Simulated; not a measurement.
# Ge2O7CCd2Li4, PBE: a self-consistent calculation at fixed positions

Program: an electronic-structure code (development build), plane waves with its own PAW datasets. The cell is a crystal's, with a point defect. It was generated, and needn't be a real material.

## Input

Lengths are in Å, energies in eV and positions fractional. Keys for the starting density, mixing and convergence are left out.

```yaml
crystal:
  lattice:
    - [6.679463, 0.015573, -0.015229]
    - [0.012829, 5.481468, -0.049685]
    - [-0.011765, -0.046596, 5.162263]
  atoms:
    - { symbol: Ge, position: [0.505132, 0.186251, 0.995339] }
    - { symbol: Ge, position: [0.998146, 0.818409, 0.497525] }
    - { symbol: O, position: [0.494493, 0.208715, 0.376571] }
    - { symbol: C, position: [0.001232, 0.806729, 0.881972] }
    - { symbol: O, position: [0.289413, 0.338291, 0.889175] }
    - { symbol: O, position: [0.212056, 0.675561, 0.396058] }
    - { symbol: O, position: [0.712599, 0.345352, 0.895842] }
    - { symbol: O, position: [0.781444, 0.654573, 0.39073] }
    - { symbol: Cd, position: [0.002029, 0.178709, 0.000679] }
    - { symbol: Cd, position: [0.502428, 0.823195, 0.507157] }
    - { symbol: Li, position: [0.262628, 0.330761, 0.507959] }
    - { symbol: Li, position: [0.235165, 0.668494, 0.016005] }
    - { symbol: Li, position: [0.737145, 0.326916, 0.509051] }
    - { symbol: Li, position: [0.762556, 0.664177, 0.008815] }
    - { symbol: O, position: [0.995428, 0.159789, 0.44518] }
    - { symbol: O, position: [0.497531, 0.836011, 0.934753] }
kpoints:
  mp_grid: { grid: [3, 4, 4], shift: [0.5, 0.0, 0.5] }
magnetization:
  spin_polarized: false
scf:
  occupations: { method: fermi_dirac }
  lower_state_search: "off"
hamiltonian:
  pseudopotentials: { kind: paw }
  xc: pbe
basis:
  ecutwfc: 420
```

## Result

- Free energy: -30141.8152 eV per cell, -1883.8634 eV per atom (its zero depends on the PAW datasets)
- Energy extrapolated to zero smearing: -30141.7021 eV per cell
- Valence electrons: 126
- k-points at the start of the run: 24
- Spin: not polarised

Electrons near each atom are the smooth valence density's integral over a sphere (radii in Å: Ge 1.40, O 0.95, C 1.06, Cd 1.40, Li 1.40). The spheres may overlap, only waves up to 11 Å⁻¹ are summed, and the values aren't ionic charges.

| Atom | Electrons |
|---|---|
| Ge 1 | 14.29 |
| Ge 2 | 14.46 |
| O 3 | 5.67 |
| C 4 | 3.60 |
| O 5 | 5.74 |
| O 6 | 5.78 |
| O 7 | 5.76 |
| O 8 | 5.73 |
| Cd 9 | 18.85 |
| Cd 10 | 18.80 |
| Li 11 | 3.80 |
| Li 12 | 3.75 |
| Li 13 | 3.83 |
| Li 14 | 3.84 |
| O 15 | 5.63 |
| O 16 | 5.61 |

Long-wave Fourier components of the smooth valence density, as its integral over the cell times exp(-iG·r), in electrons:

| h k l | d, Å | Re | Im |
|---|---|---|---|
| 1 0 0 | 6.679 | -2.27 | 0.51 |
| 0 1 0 | 5.481 | 16.9 | -2.10 |
| 0 0 1 | 5.162 | -1.71 | -0.50 |
| 1 1 0 | 4.247 | 0.33 | -5.26 |
| 1 -1 0 | 4.227 | 0.14 | 3.98 |
| 1 0 -1 | 4.093 | 2.82 | 2.24 |
| 1 0 1 | 4.075 | 3.14 | -2.45 |
| 0 1 -1 | 3.792 | -3.69 | -39.4 |
| 0 1 1 | 3.724 | 1.32 | -39.0 |
| 2 0 0 | 3.340 | 40.6 | -0.81 |
| 1 1 -1 | 3.307 | 1.22 | -1.84 |
| 1 -1 1 | 3.288 | 0.10 | 2.07 |
| 1 -1 -1 | 3.253 | 5.07 | 0.38 |
| 1 1 1 | 3.252 | 4.87 | -1.00 |

This state isn't known to be the ground state.
